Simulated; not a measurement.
# SHo, PBE with spin-orbit coupling: a self-consistent calculation at fixed positions

Program: an electronic-structure code (development build), plane waves with its own PAW datasets. The cell is a known structure type with other elements put in, then strained and with its atoms displaced. It was generated, and needn't be a real material.

## Input

Lengths are in Å, energies in eV and positions fractional. Keys for the starting density, mixing and convergence are left out.

```yaml
crystal:
  lattice:
    - [0.032823, 2.667484, 2.644709]
    - [2.661525, 0.010873, 2.666659]
    - [2.658919, 2.686828, 0.013479]
  atoms:
    - { symbol: S, position: [0.983485, 0.997652, 0.014941] }
    - { symbol: Ho, position: [0.459384, 0.514611, 0.542802], spin: 4, spin_axis: [0.7034, 0.71078, 0.00357] }
kpoints:
  mp_grid: { grid: [6, 6, 6], shift: [0.0, 0.0, 0.0] }
magnetization:
  noncollinear: true
  spin_orbit: true
scf:
  occupations: { method: gaussian, width: 0.0513 }
hamiltonian:
  pseudopotentials: { kind: paw_fr }
  xc: pbe
basis:
  ecutwfc: 420
```

## Result

- Free energy: -12238.3965 eV per cell, -6119.1983 eV per atom (its zero depends on the PAW datasets)
- Energy extrapolated to zero smearing: -12238.3940 eV per cell
- Valence electrons: 27
- k-points at the start of the run: 216
- Spin: spinor wavefunctions
- Total spin moment of the cell: about (3.0, 0.8, 0.2) μB

Electrons near each atom are the smooth valence density's integral over a sphere (radii in Å: S 1.32, Ho 1.40). The spheres may overlap, only waves up to 11 Å⁻¹ are summed, and the values aren't ionic charges. The spin moments are the program's own, under a smooth weight round each atom that overlaps its neighbours', so an atom can show some of a neighbour's spin and they needn't add up to the total.

| Atom | Electrons | Spin moment (x, y, z), μB |
|---|---|---|
| S 1 | 5.66 | 0.00, 0.00, 0.00 |
| Ho 2 | 19.17 | 3.00, 0.81, 0.21 |

Long-wave Fourier components of the smooth valence density, as its integral over the cell times exp(-iG·r), in electrons:

| h k l | d, Å | Re | Im |
|---|---|---|---|
| 1 1 1 | 3.087 | -10.9 | 1.54 |
| 0 1 0 | 3.071 | -10.9 | 1.31 |
| 0 0 1 | 3.066 | -10.5 | 3.41 |
| 1 0 0 | 3.037 | -10.5 | -3.18 |
| 1 0 1 | 2.672 | 14.6 | -0.15 |
| 1 1 0 | 2.649 | 14.3 | 2.26 |
| 0 1 1 | 2.643 | 13.6 | -4.51 |
| 1 1 2 | 1.890 | 8.69 | -3.21 |
| 0 1 -1 | 1.884 | 9.12 | 1.59 |
| 1 2 1 | 1.884 | 9.08 | -1.67 |
| 2 1 1 | 1.878 | 9.11 | 1.36 |
| 1 -1 0 | 1.869 | 8.62 | 2.96 |
| 1 0 -1 | 1.859 | 7.89 | 4.35 |
| 2 1 2 | 1.614 | -6.73 | 0.83 |

This state isn't known to be the ground state. An open f shell has many self-consistent states, and a run often ends in a higher one.
